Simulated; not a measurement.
# Tb2Tl2, PBE +U: a self-consistent calculation at fixed positions

Program: an electronic-structure code (development build), plane waves with its own PAW datasets. The cell is a known structure type with other elements put in, at an estimated volume. It was generated, and needn't be a real material.

## Input

Lengths are in Å, energies in eV and positions fractional. Keys for the starting density, mixing and convergence are left out.

```yaml
crystal:
  lattice:
    - [4.95937673, 0.0, 0.0]
    - [0.0, 4.95937673, 0.0]
    - [0.0, 0.0, 4.23856505]
  atoms:
    - { symbol: Tb, position: [0.5, 0.5, 0.0], spin: 6.0 }
    - { symbol: Tl, position: [0.0, 0.5, 0.5], spin: 0.0 }
    - { symbol: Tl, position: [0.5, 0.0, 0.5], spin: 0.0 }
    - { symbol: Tb, position: [0.0, 0.0, 0.0], spin: 6.0 }
kpoints:
  mp_grid: { grid: [4, 4, 4], shift: [0.5, 0.5, 0.5] }
magnetization:
  spin_polarized: true
scf:
  occupations: { method: fermi_dirac }
hamiltonian:
  pseudopotentials: { kind: paw }
  xc: pbe
  hubbard:
    projectors: atomic
    sites: [{ species: Tb, l: f, u: 3.29, j: 0.75 }]
basis:
  ecutwfc: 420
```

## Result

- Free energy: -42776.7496 eV per cell, -10694.1874 eV per atom (its zero depends on the PAW datasets)
- Energy extrapolated to zero smearing: -42776.6780 eV per cell
- Valence electrons: 64
- k-points at the start of the run: 32 (the crystal's symmetry wasn't imposed)
- Spin: collinear
- Total spin moment of the cell: about 12.2 μB

Electrons near each atom are the smooth valence density's integral over a sphere (radii in Å: Tb 1.40, Tl 1.40). The spheres may overlap, only waves up to 11 Å⁻¹ are summed, and the values aren't ionic charges. The spin moments are the program's own, from other spheres that don't overlap.

| Atom | Electrons | Spin moment, μB |
|---|---|---|
| Tb 1 | 16.76 | 6.00 |
| Tl 2 | 11.45 | -0.01 |
| Tl 3 | 11.45 | -0.01 |
| Tb 4 | 16.76 | 6.00 |

Long-wave Fourier components of the smooth valence density, as the integral over the cell of the density times exp(-iG·r), in electrons:

| h k l | d, Å | Re | Im |
|---|---|---|---|
| 0 0 1 | 4.239 | 10.0 | 0.00 |
| 1 1 0 | 3.507 | 9.41 | 0.00 |
| 1 -1 0 | 3.507 | 9.41 | 0.00 |
| 1 1 1 | 2.702 | 33.2 | 0.00 |
| 1 1 -1 | 2.702 | 33.2 | 0.00 |
| 1 -1 1 | 2.702 | 33.2 | 0.00 |
| 1 -1 -1 | 2.702 | 33.2 | 0.00 |
| 0 2 0 | 2.480 | 30.3 | 0.00 |
| 2 0 0 | 2.480 | 30.3 | 0.00 |
| 0 2 1 | 2.140 | 8.31 | 0.00 |
| 0 2 -1 | 2.140 | 8.31 | 0.00 |
| 2 0 1 | 2.140 | 8.29 | 0.00 |
| 2 0 -1 | 2.140 | 8.29 | 0.00 |
| 0 0 2 | 2.119 | 24.7 | 0.00 |

This state isn't known to be the ground state. An open f shell has many self-consistent states, and a run often ends in a higher one.
